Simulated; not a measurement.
# O4F4H4Cu4, LDA: a self-consistent calculation at fixed positions

Program: an electronic-structure code (development build), plane waves with its own PAW datasets. The cell is a known structure type with other elements put in, then strained and with its atoms displaced. It was generated, and needn't be a real material.

## Input

Lengths are in Å, energies in eV and positions fractional. Keys for the starting density, mixing and convergence are left out.

```yaml
crystal:
  lattice:
    - [4.231859, 0.014109, -0.008982]
    - [0.01683, 5.25628, 0.00498]
    - [-0.01241, 0.005768, 6.114982]
  atoms:
    - { symbol: O, position: [0.535123, 0.122916, 0.104771] }
    - { symbol: O, position: [0.97177, 0.906425, 0.621337] }
    - { symbol: O, position: [0.028854, 0.410257, 0.89121] }
    - { symbol: O, position: [0.469457, 0.594603, 0.360426] }
    - { symbol: F, position: [0.405176, 0.099615, 0.608602] }
    - { symbol: F, position: [0.083481, 0.883173, 0.1065] }
    - { symbol: F, position: [0.906441, 0.405922, 0.389094] }
    - { symbol: F, position: [0.588331, 0.618659, 0.867581] }
    - { symbol: H, position: [0.355681, 0.028714, 0.150347] }
    - { symbol: H, position: [0.129005, 0.999314, 0.618928] }
    - { symbol: H, position: [0.862468, 0.502617, 0.878921] }
    - { symbol: H, position: [0.631568, 0.508466, 0.375369] }
    - { symbol: Cu, position: [0.249865, 0.517011, 0.600388] }
    - { symbol: Cu, position: [0.268864, 0.49203, 0.111592] }
    - { symbol: Cu, position: [0.748615, 0.988708, 0.380114] }
    - { symbol: Cu, position: [0.756775, 0.014546, 0.890271] }
kpoints:
  mp_grid: { grid: [4, 4, 3], shift: [0.0, 0.0, 0.5] }
magnetization:
  spin_polarized: false
scf:
  occupations: { method: cold, width: 0.0577 }
  lower_state_search: "off"
hamiltonian:
  pseudopotentials: { kind: paw }
  xc: lda
basis:
  ecutwfc: 420
```

## Result

- Free energy: -31671.8840 eV per cell, -1979.4928 eV per atom (its zero depends on the PAW datasets)
- Energy extrapolated to zero smearing: -31671.8830 eV per cell
- Valence electrons: 132
- k-points at the start of the run: 26
- Spin: not polarised

Electrons near each atom are the smooth valence density's integral over a sphere (radii in Å: O 0.95, F 0.96, H 0.66, Cu 1.40). The spheres may overlap, only waves up to 11 Å⁻¹ are summed, and the values aren't ionic charges.

| Atom | Electrons |
|---|---|
| O 1 | 5.92 |
| O 2 | 5.99 |
| O 3 | 5.97 |
| O 4 | 6.04 |
| F 5 | 6.72 |
| F 6 | 6.70 |
| F 7 | 6.73 |
| F 8 | 6.72 |
| H 9 | 1.15 |
| H 10 | 1.63 |
| H 11 | 1.51 |
| H 12 | 1.64 |
| Cu 13 | 18.89 |
| Cu 14 | 19.38 |
| Cu 15 | 18.87 |
| Cu 16 | 19.24 |

Long-wave Fourier components of the smooth valence density, as its integral over the cell times exp(-iG·r), in electrons:

| h k l | d, Å | Re | Im |
|---|---|---|---|
| 0 0 1 | 6.115 | 0.41 | -1.50 |
| 0 1 0 | 5.256 | -0.79 | 1.22 |
| 1 0 0 | 4.232 | -1.12 | 0.36 |
| 0 1 1 | 3.990 | 0.33 | 0.09 |
| 0 1 -1 | 3.982 | 1.47 | -3.08 |
| 1 0 -1 | 3.487 | -0.43 | -1.29 |
| 1 0 1 | 3.473 | -0.66 | 4.09 |
| 1 1 0 | 3.307 | 3.40 | 52.4 |
| 1 -1 0 | 3.286 | 1.14 | 50.5 |
| 0 0 2 | 3.058 | 14.8 | 0.82 |
| 1 1 -1 | 2.911 | -0.83 | 5.53 |
| 1 1 1 | 2.906 | 4.38 | -2.39 |
| 1 -1 -1 | 2.900 | 0.13 | -2.01 |
| 1 -1 1 | 2.889 | 1.98 | 2.44 |

This state isn't known to be the ground state.
